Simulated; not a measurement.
# ThSb, a composed functional: a self-consistent calculation at fixed positions

Program: an electronic-structure code (development build), plane waves with its own PAW datasets. The cell matches entry 9008745 of the Crystallography Open Database, at 1.003 times its volume per atom.

## Input

Lengths are in Å, energies in eV and positions fractional. Keys for the starting density, mixing and convergence are left out.

```yaml
crystal:
  lattice:
    - [0.0, 3.162324, 3.162324]
    - [3.162324, 0.0, 3.162324]
    - [3.162324, 3.162324, 0.0]
  atoms:
    - { symbol: Th, position: [0.0, 0.0, 0.0] }
    - { symbol: Sb, position: [0.5, 0.5, 0.5] }
kpoints:
  mp_grid: { grid: [3, 3, 3], shift: [0, 0, 0] }
magnetization:
  spin_polarized: false
scf:
  occupations: { method: fermi_dirac }
hamiltonian:
  pseudopotentials: { kind: paw }
  xc:
    exchange: hjs_pbesol
    correlation: pbesol
    exx: { coeff: 0.302, omega: 0.263 }
basis:
  ecutwfc: 420
```

## Result

The hybrid ran on the mesh above. Its free energy and density were then corrected to a 5×5×5 mesh, by adding the change that a PBEsol run showed between the two meshes.

- Free energy: -19553.8089 eV per cell, -9776.9044 eV per atom (its zero depends on the PAW datasets)
- Valence electrons: 27
- k-points at the start of the run: 4
- Spin: not polarised

Electrons near each atom are the smooth valence density's integral over a sphere (radii in Å: Th 1.40, Sb 1.40). The spheres may overlap, only waves up to 11 Å⁻¹ are summed, and the values aren't ionic charges.

| Atom | Electrons |
|---|---|
| Th 1 | 8.43 |
| Sb 2 | 13.39 |

Long-wave Fourier components of the smooth valence density, as its integral over the cell times exp(-iG·r), in electrons:

| h k l | d, Å | Re | Im |
|---|---|---|---|
| 0 0 1 | 3.651 | -5.11 | 0.00 |
| 0 1 0 | 3.651 | -5.11 | 0.00 |
| 1 0 0 | 3.651 | -5.11 | 0.00 |
| 1 1 1 | 3.651 | -5.11 | 0.00 |
| 0 1 1 | 3.162 | 13.4 | 0.00 |
| 1 0 1 | 3.162 | 13.4 | 0.00 |
| 1 1 0 | 3.162 | 13.4 | 0.00 |
| 0 1 -1 | 2.236 | 8.31 | 0.00 |
| 1 0 -1 | 2.236 | 8.31 | 0.00 |
| 1 1 2 | 2.236 | 8.31 | 0.00 |
| 1 2 1 | 2.236 | 8.31 | 0.00 |
| 1 -1 0 | 2.236 | 8.31 | 0.00 |
| 2 1 1 | 2.236 | 8.31 | 0.00 |
| 0 1 2 | 1.907 | -4.64 | 0.00 |

This state isn't known to be the ground state.
